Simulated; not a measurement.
# Au4Be4, r2SCAN: a self-consistent calculation at fixed positions

Program: an electronic-structure code (development build), plane waves with its own PAW datasets. The cell is disordered. It was generated, and needn't be a real material.

## Input

Lengths are in Å, energies in eV and positions fractional. Keys for the starting density, mixing and convergence are left out.

```yaml
crystal:
  lattice:
    - [3.804463, -1.078998, -1.06476]
    - [0.913145, 4.563545, -0.761507]
    - [0.342682, -1.427064, 6.25784]
  atoms:
    - { symbol: Au, position: [0.455787, 0.883976, 0.679516] }
    - { symbol: Au, position: [0.879131, 0.024104, 0.066547] }
    - { symbol: Au, position: [0.577943, 0.473043, 0.299645] }
    - { symbol: Au, position: [0.159138, 0.249407, 0.494412] }
    - { symbol: Be, position: [0.617159, 0.001256, 0.369677] }
    - { symbol: Be, position: [0.337973, 0.712469, 0.044216] }
    - { symbol: Be, position: [0.611956, 0.414516, 0.80944] }
    - { symbol: Be, position: [0.966574, 0.674429, 0.731102] }
kpoints:
  mp_grid: { grid: [5, 4, 3], shift: [0.5, 0.0, 0.5] }
magnetization:
  spin_polarized: false
scf:
  occupations: { method: fermi_dirac, width: 0.0251 }
  lower_state_search: "off"
hamiltonian:
  pseudopotentials: { kind: paw }
  xc: r2scan
basis:
  ecutwfc: 500
```

## Result

- Free energy: -53024.8836 eV per cell, -6628.1105 eV per atom (its zero depends on the PAW datasets)
- Energy extrapolated to zero smearing: -53024.8810 eV per cell
- Valence electrons: 84
- k-points at the start of the run: 31
- Spin: not polarised

Electrons near each atom are the smooth valence density's integral over a sphere (radii in Å: Au 1.40, Be 1.31). The spheres may overlap, only waves up to 11 Å⁻¹ are summed, and the values aren't ionic charges.

| Atom | Electrons |
|---|---|
| Au 1 | 18.15 |
| Au 2 | 18.12 |
| Au 3 | 18.09 |
| Au 4 | 18.18 |
| Be 5 | 2.35 |
| Be 6 | 1.91 |
| Be 7 | 1.87 |
| Be 8 | 2.35 |

Long-wave Fourier components of the smooth valence density, as its integral over the cell times exp(-iG·r), in electrons:

| h k l | d, Å | Re | Im |
|---|---|---|---|
| 0 0 1 | 5.907 | -12.9 | -6.83 |
| 0 1 -1 | 4.378 | 24.9 | -5.91 |
| 0 1 0 | 4.378 | 10.6 | -8.24 |
| 1 0 0 | 4.035 | -9.31 | 1.27 |
| 1 0 -1 | 3.629 | -1.80 | 22.4 |
| 1 -1 0 | 3.114 | 15.5 | 13.6 |
| 1 0 1 | 3.097 | 20.6 | 13.2 |
| 0 1 -2 | 3.022 | 4.99 | 5.69 |
| 0 1 1 | 3.022 | -0.33 | 21.0 |
| 1 1 -1 | 3.015 | 11.1 | 37.0 |
| 0 0 2 | 2.953 | 2.00 | -9.43 |
| 1 -1 1 | 2.920 | -7.55 | -18.6 |
| 1 1 0 | 2.838 | 4.55 | -12.1 |
| 1 -1 -1 | 2.615 | 4.43 | 20.4 |

This state isn't known to be the ground state.
